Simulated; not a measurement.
# K4Sn4As4, PBE: a self-consistent calculation at fixed positions

Program: an electronic-structure code (development build), plane waves with its own PAW datasets. The cell is a slab in vacuum. It was generated, and needn't be a real material.

## Input

Lengths are in Å, energies in eV and positions fractional. Keys for the starting density, mixing and convergence are left out.

```yaml
crystal:
  lattice:
    - [4.011812, 0.0, 0.0]
    - [-2.001242, 3.501134, 0.0]
    - [0.0, 0.0, 32.18705]
  atoms:
    - { symbol: K, position: [0.317663, 0.643477, 0.235557] }
    - { symbol: K, position: [0.266725, 0.5904, 0.623699] }
    - { symbol: K, position: [0.684265, 0.321322, 0.042216] }
    - { symbol: K, position: [0.653622, 0.291198, 0.42922] }
    - { symbol: Sn, position: [0.985053, 0.970905, 0.346613] }
    - { symbol: Sn, position: [0.971194, 0.938805, 0.735747] }
    - { symbol: Sn, position: [0.985926, 0.98857, 0.15101] }
    - { symbol: Sn, position: [0.945308, 0.931742, 0.540593] }
    - { symbol: As, position: [0.333193, 0.650584, 0.112229] }
    - { symbol: As, position: [0.291037, 0.61595, 0.501255] }
    - { symbol: As, position: [0.642423, 0.307282, 0.305453] }
    - { symbol: As, position: [0.610783, 0.246506, 0.69215] }
kpoints:
  mp_grid: { grid: [5, 5, 1], shift: [0.5, 0.0, 0.0] }
magnetization:
  spin_polarized: false
scf:
  occupations: { method: fermi_dirac }
  lower_state_search: "off"
hamiltonian:
  pseudopotentials: { kind: paw }
  xc: pbe
basis:
  ecutwfc: 420
```

## Result

- Free energy: -49675.8641 eV per cell, -4139.6553 eV per atom (its zero depends on the PAW datasets)
- Energy extrapolated to zero smearing: -49675.8021 eV per cell
- Valence electrons: 152
- k-points at the start of the run: 13
- Spin: not polarised

Electrons near each atom are the smooth valence density's integral over a sphere (radii in Å: K 1.40, Sn 1.40, As 1.40). The spheres may overlap, only waves up to 11 Å⁻¹ are summed, and the values aren't ionic charges.

| Atom | Electrons |
|---|---|
| K 1 | 7.87 |
| K 2 | 7.88 |
| K 3 | 7.85 |
| K 4 | 7.86 |
| Sn 5 | 12.29 |
| Sn 6 | 12.19 |
| Sn 7 | 12.32 |
| Sn 8 | 12.31 |
| As 9 | 14.16 |
| As 10 | 14.15 |
| As 11 | 14.12 |
| As 12 | 14.07 |

Long-wave Fourier components of the smooth valence density, as the integral over the cell of the density times exp(-iG·r), in electrons:

| h k l | d, Å | Re | Im |
|---|---|---|---|
| 0 0 1 | 32.187 | -33.5 | -23.8 |
| 0 0 2 | 16.093 | -11.4 | -32.3 |
| 0 0 3 | 10.729 | 4.89 | -22.2 |
| 0 0 4 | 8.047 | 5.34 | -8.34 |
| 0 0 5 | 6.437 | -47.2 | 25.9 |
| 0 0 6 | 5.364 | 18.1 | -5.28 |
| 0 0 7 | 4.598 | 10.6 | 0.69 |
| 0 0 8 | 4.023 | 7.43 | -0.41 |
| 0 0 9 | 3.576 | 1.03 | 0.23 |
| 0 1 0 | 3.501 | 4.51 | 1.49 |
| 1 0 0 | 3.483 | 3.80 | 0.85 |
| 0 1 1 | 3.481 | 0.36 | 5.78 |
| 0 1 -1 | 3.481 | -4.54 | -4.49 |
| 1 -1 0 | 3.479 | 1.50 | 0.36 |

This state isn't known to be the ground state.
